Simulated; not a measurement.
# O10V4Na2, PBE +U: a self-consistent calculation at fixed positions

Program: an electronic-structure code (development build), plane waves with its own PAW datasets. The cell matches entry 1521681 of the Crystallography Open Database, at 1.000 times its volume per atom.

## Input

Lengths are in Å, energies in eV and positions fractional. Keys for the starting density, mixing and convergence are left out.

```yaml
crystal:
  lattice:
    - [11.28868642, 0.0, 0.0]
    - [0.0, 3.62154102, 0.0]
    - [0.0, 0.0, 4.598687]
  atoms:
    - { symbol: O, position: [0.0, 0.0, 0.983] }
    - { symbol: O, position: [0.5, 0.5, 0.017] }
    - { symbol: O, position: [0.137, 0.0, 0.443] }
    - { symbol: O, position: [0.863, 0.0, 0.443] }
    - { symbol: O, position: [0.637, 0.5, 0.557] }
    - { symbol: O, position: [0.363, 0.5, 0.557] }
    - { symbol: V, position: [0.152, 0.0, 0.113] }
    - { symbol: V, position: [0.848, 0.0, 0.113] }
    - { symbol: V, position: [0.652, 0.5, 0.887] }
    - { symbol: V, position: [0.348, 0.5, 0.887] }
    - { symbol: O, position: [0.68, 0.0, 0.007] }
    - { symbol: O, position: [0.32, 0.0, 0.007] }
    - { symbol: O, position: [0.18, 0.5, 0.993] }
    - { symbol: O, position: [0.82, 0.5, 0.993] }
    - { symbol: Na, position: [0.5, 0.0, 0.344] }
    - { symbol: Na, position: [0.0, 0.5, 0.656] }
kpoints:
  mp_grid: { grid: [2, 5, 4], shift: [0.0, 0.0, 0.5] }
magnetization:
  spin_polarized: true
scf:
  occupations: { method: fermi_dirac }
hamiltonian:
  pseudopotentials: { kind: paw }
  xc: pbe
  hubbard: { projectors: atomic, sites: [{ species: V, l: d, u_eff: 4.91 }] }
basis:
  ecutwfc: 420
```

## Result

- Free energy: -20285.5936 eV per cell, -1267.8496 eV per atom (its zero depends on the PAW datasets)
- Energy extrapolated to zero smearing: -20285.5790 eV per cell
- Valence electrons: 130
- k-points at the start of the run: 20 (the crystal's symmetry wasn't imposed)
- Spin: collinear
- Total spin moment of the cell: about 2.0 μB

Electrons near each atom are the smooth valence density's integral over a sphere (radii in Å: O 0.95, V 1.40, Na 1.40). The spheres may overlap, only waves up to 11 Å⁻¹ are summed, and the values aren't ionic charges. The spin moments are the program's own, from other spheres that don't overlap.

| Atom | Electrons | Spin moment, μB |
|---|---|---|
| O 1 | 5.77 | -0.18 |
| O 2 | 5.77 | -0.18 |
| O 3 | 5.85 | -0.06 |
| O 4 | 5.85 | -0.06 |
| O 5 | 5.85 | -0.06 |
| O 6 | 5.85 | -0.06 |
| V 7 | 14.59 | 0.42 |
| V 8 | 14.59 | 0.42 |
| V 9 | 14.59 | 0.42 |
| V 10 | 14.59 | 0.42 |
| O 11 | 5.79 | -0.04 |
| O 12 | 5.79 | -0.04 |
| O 13 | 5.79 | -0.04 |
| O 14 | 5.79 | -0.04 |
| Na 15 | 8.33 | 0.00 |
| Na 16 | 8.33 | 0.00 |

Long-wave Fourier components of the smooth valence density, as its integral over the cell times exp(-iG·r), in electrons:

| h k l | d, Å | Re | Im |
|---|---|---|---|
| 2 0 0 | 5.644 | -5.14 | 0.00 |
| 0 0 1 | 4.599 | 34.8 | 0.00 |
| 1 0 1 | 4.259 | 0.00 | -5.79 |
| 1 0 -1 | 4.259 | 0.00 | 5.79 |
| 2 0 1 | 3.565 | -17.0 | 0.00 |
| 2 0 -1 | 3.565 | -17.0 | 0.00 |
| 1 1 0 | 3.448 | 20.7 | 0.00 |
| 1 -1 0 | 3.448 | 20.7 | 0.00 |
| 3 0 1 | 2.912 | 0.00 | 36.6 |
| 3 0 -1 | 2.912 | 0.00 | -36.6 |
| 0 1 1 | 2.845 | 0.00 | -37.6 |
| 0 1 -1 | 2.845 | 0.00 | 37.6 |
| 4 0 0 | 2.822 | -22.4 | 0.00 |
| 1 1 1 | 2.759 | 11.5 | 0.00 |

This state isn't known to be the ground state.
